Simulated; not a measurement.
# NdB6, PBE: a self-consistent calculation at fixed positions

Program: an electronic-structure code (development build), plane waves with its own PAW datasets. The cell is strained, with displaced atoms. It was generated, and needn't be a real material.

## Input

Lengths are in Å, energies in eV and positions fractional. Keys for the starting density, mixing and convergence are left out.

```yaml
crystal:
  lattice:
    - [4.070605, -0.055772, 0.007652]
    - [-0.055772, 3.989528, -0.076096]
    - [0.007652, -0.076096, 4.137297]
  atoms:
    - { symbol: Nd, position: [0.004181, 0.009922, 0.012966] }
    - { symbol: B, position: [0.251622, 0.488248, 0.480136] }
    - { symbol: B, position: [0.533252, 0.229196, 0.507905] }
    - { symbol: B, position: [0.785508, 0.446039, 0.491962] }
    - { symbol: B, position: [0.50318, 0.807207, 0.490654] }
    - { symbol: B, position: [0.528414, 0.543221, 0.13745] }
    - { symbol: B, position: [0.515752, 0.521353, 0.781026] }
kpoints:
  mp_grid: { grid: [5, 5, 4], shift: [0.5, 0.5, 0.5] }
magnetization:
  spin_polarized: true
scf:
  occupations: { method: fermi_dirac }
hamiltonian:
  pseudopotentials: { kind: paw }
  xc: pbe
basis:
  ecutwfc: 420
```

## Result

- Free energy: -8266.1000 eV per cell, -1180.8714 eV per atom (its zero depends on the PAW datasets)
- Energy extrapolated to zero smearing: -8266.0335 eV per cell
- Valence electrons: 32
- k-points at the start of the run: 50
- Spin: collinear
- Total spin moment of the cell: about 3.3 μB

Electrons near each atom are the smooth valence density's integral over a sphere (radii in Å: Nd 1.40, B 1.15). The spheres may overlap, only waves up to 11 Å⁻¹ are summed, and the values aren't ionic charges. The spin moments are the program's own, from other spheres that don't overlap.

| Atom | Electrons | Spin moment, μB |
|---|---|---|
| Nd 1 | 11.57 | 3.21 |
| B 2 | 3.78 | -0.01 |
| B 3 | 4.31 | 0.00 |
| B 4 | 3.92 | 0.00 |
| B 5 | 3.67 | 0.00 |
| B 6 | 3.54 | 0.00 |
| B 7 | 4.19 | 0.00 |

Long-wave Fourier components of the smooth valence density, as the integral over the cell of the density times exp(-iG·r), in electrons:

| h k l | d, Å | Re | Im |
|---|---|---|---|
| 0 0 1 | 4.135 | 2.52 | -0.65 |
| 1 0 0 | 4.069 | 1.35 | 0.76 |
| 0 1 0 | 3.986 | 1.99 | -0.72 |
| 0 1 -1 | 2.925 | 7.07 | 1.36 |
| 1 0 1 | 2.905 | 7.54 | -1.20 |
| 1 0 -1 | 2.896 | 7.67 | 0.63 |
| 1 -1 0 | 2.888 | 7.46 | 0.60 |
| 0 1 1 | 2.818 | 6.97 | -0.06 |
| 1 1 0 | 2.809 | 8.14 | -1.27 |
| 1 -1 1 | 2.401 | 7.00 | 0.11 |
| 1 1 -1 | 2.350 | 5.55 | -0.81 |
| 1 -1 -1 | 2.336 | 6.13 | 0.24 |
| 1 1 1 | 2.298 | 5.00 | -0.82 |
| 0 0 2 | 2.067 | 5.39 | -0.70 |

This state isn't known to be the ground state. An open f shell has many self-consistent states, and a run often ends in a higher one.
